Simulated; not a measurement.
# Co3In2S2, PBE: a self-consistent calculation at fixed positions

Program: an electronic-structure code (development build), plane waves with its own PAW datasets. The cell is a crystal's, with a point defect. It was generated, and needn't be a real material.

## Input

Lengths are in Å, energies in eV and positions fractional. Keys for the starting density, mixing and convergence are left out.

```yaml
crystal:
  lattice:
    - [-0.076585, -3.161208, 4.479469]
    - [2.64636, -1.655167, -4.507116]
    - [2.873994, 1.674355, 4.424066]
  atoms:
    - { symbol: Co, position: [0.964593, 0.940047, 0.967798] }
    - { symbol: Co, position: [0.006296, 0.50521, 0.496247] }
    - { symbol: Co, position: [0.508848, 0.026186, 0.476181] }
    - { symbol: In, position: [0.006475, 0.023664, 0.536594] }
    - { symbol: S, position: [0.738136, 0.31417, 0.856234] }
    - { symbol: S, position: [0.311742, 0.719772, 0.163732] }
    - { symbol: In, position: [0.456672, 0.503825, 0.521172] }
kpoints:
  mp_grid: { grid: [4, 4, 4], shift: [0.0, 0.5, 0.0] }
magnetization:
  spin_polarized: false
scf:
  occupations: { method: fermi_dirac, width: 0.0932 }
  lower_state_search: "off"
hamiltonian:
  pseudopotentials: { kind: paw }
  xc: pbe
basis:
  ecutwfc: 420
```

## Result

- Free energy: -28374.9402 eV per cell, -4053.5629 eV per atom (its zero depends on the PAW datasets)
- Energy extrapolated to zero smearing: -28374.7747 eV per cell
- Valence electrons: 89
- k-points at the start of the run: 32
- Spin: not polarised

Electrons near each atom are the smooth valence density's integral over a sphere (radii in Å: Co 1.39, In 1.40, S 1.32). The spheres may overlap, only waves up to 11 Å⁻¹ are summed, and the values aren't ionic charges.

| Atom | Electrons |
|---|---|
| Co 1 | 16.20 |
| Co 2 | 16.98 |
| Co 3 | 17.07 |
| In 4 | 12.00 |
| S 5 | 5.49 |
| S 6 | 5.63 |
| In 7 | 11.59 |

Long-wave Fourier components of the smooth valence density, as its integral over the cell times exp(-iG·r), in electrons:

| h k l | d, Å | Re | Im |
|---|---|---|---|
| 0 0 1 | 4.588 | -29.8 | 3.72 |
| 1 0 0 | 4.525 | 12.9 | 0.70 |
| 1 -1 1 | 4.471 | 23.4 | 4.41 |
| 0 1 0 | 4.450 | 11.0 | 2.46 |
| 1 -1 0 | 3.943 | -2.76 | 0.35 |
| 0 1 -1 | 3.936 | 7.55 | 6.55 |
| 1 0 1 | 3.835 | 6.40 | 12.5 |
| 1 0 -1 | 2.832 | 14.6 | -0.29 |
| 1 -1 2 | 2.765 | 5.46 | -5.10 |
| 0 1 1 | 2.758 | 13.1 | 7.67 |
| 1 -2 1 | 2.741 | 14.4 | 1.54 |
| 2 -1 1 | 2.740 | 15.3 | 3.34 |
| 1 1 0 | 2.728 | 3.83 | 9.52 |
| 0 1 -2 | 2.400 | 7.16 | -4.11 |

This state isn't known to be the ground state.
